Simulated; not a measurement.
# Er2Co2Si4, PBE +U: a self-consistent calculation at fixed positions

Program: an electronic-structure code (development build), plane waves with its own PAW datasets. The cell is a known structure type with other elements put in, then strained and with its atoms displaced. It was generated, and needn't be a real material.

## Input

Lengths are in Å, energies in eV and positions fractional. Keys for the starting density, mixing and convergence are left out.

```yaml
crystal:
  lattice:
    - [3.860187, -0.038315, 0.028594]
    - [2.010285, -8.146736, 0.007651]
    - [-0.028518, -0.003167, -3.827431]
  atoms:
    - { symbol: Er, position: [0.123137, 0.786194, 0.78955], spin: 3.0 }
    - { symbol: Er, position: [0.853671, 0.185208, 0.275673], spin: 3.0 }
    - { symbol: Co, position: [0.337016, 0.349628, 0.680675], spin: 3.0 }
    - { symbol: Co, position: [0.668981, 0.618145, 0.256651], spin: 3.0 }
    - { symbol: Si, position: [0.464886, 0.045394, 0.758234] }
    - { symbol: Si, position: [0.606441, 0.933739, 0.18829] }
    - { symbol: Si, position: [0.733124, 0.514481, 0.704155] }
    - { symbol: Si, position: [0.256088, 0.510647, 0.26909] }
kpoints:
  mp_grid: { grid: [5, 3, 5], shift: [0.5, 0.0, 0.5] }
magnetization:
  spin_polarized: true
scf:
  occupations: { method: fermi_dirac }
hamiltonian:
  pseudopotentials: { kind: paw }
  xc: pbe
  hubbard: { projectors: atomic, sites: [{ species: Co, l: d, u_eff: 2.38 }] }
basis:
  ecutwfc: 420
```

## Result

- Free energy: -36967.9440 eV per cell, -4620.9930 eV per atom (its zero depends on the PAW datasets)
- Energy extrapolated to zero smearing: -36967.7951 eV per cell
- Valence electrons: 94
- k-points at the start of the run: 38
- Spin: collinear
- Total spin moment of the cell: about 5.4 μB

Electrons near each atom are the smooth valence density's integral over a sphere (radii in Å: Er 1.40, Co 1.39, Si 1.40). The spheres may overlap, only waves up to 11 Å⁻¹ are summed, and the values aren't ionic charges. The spin moments are the program's own, from other spheres that don't overlap.

| Atom | Electrons | Spin moment, μB |
|---|---|---|
| Er 1 | 20.16 | 2.63 |
| Er 2 | 20.12 | 2.62 |
| Co 3 | 17.27 | 0.09 |
| Co 4 | 17.85 | 0.02 |
| Si 5 | 4.08 | 0.00 |
| Si 6 | 4.14 | -0.01 |
| Si 7 | 4.41 | 0.00 |
| Si 8 | 4.44 | 0.00 |

Long-wave Fourier components of the smooth valence density, as its integral over the cell times exp(-iG·r), in electrons:

| h k l | d, Å | Re | Im |
|---|---|---|---|
| 0 1 0 | 8.126 | -9.15 | -0.06 |
| 0 2 0 | 4.063 | -23.2 | -5.87 |
| 0 0 1 | 3.827 | -5.07 | -1.57 |
| 1 1 0 | 3.772 | 17.9 | 4.80 |
| 1 0 0 | 3.738 | 4.10 | 2.63 |
| 0 1 1 | 3.465 | -4.01 | 10.9 |
| 0 1 -1 | 3.460 | 14.1 | 10.2 |
| 1 2 0 | 3.173 | 18.3 | 4.06 |
| 1 -1 0 | 3.114 | 8.81 | -2.25 |
| 0 2 1 | 2.788 | -37.3 | -8.06 |
| 0 2 -1 | 2.783 | 37.3 | 6.03 |
| 0 3 0 | 2.709 | -3.02 | 0.61 |
| 1 1 -1 | 2.705 | 32.5 | 1.89 |
| 1 0 -1 | 2.694 | -34.7 | -1.24 |

This state isn't known to be the ground state. An open f shell has many self-consistent states, and a run often ends in a higher one.
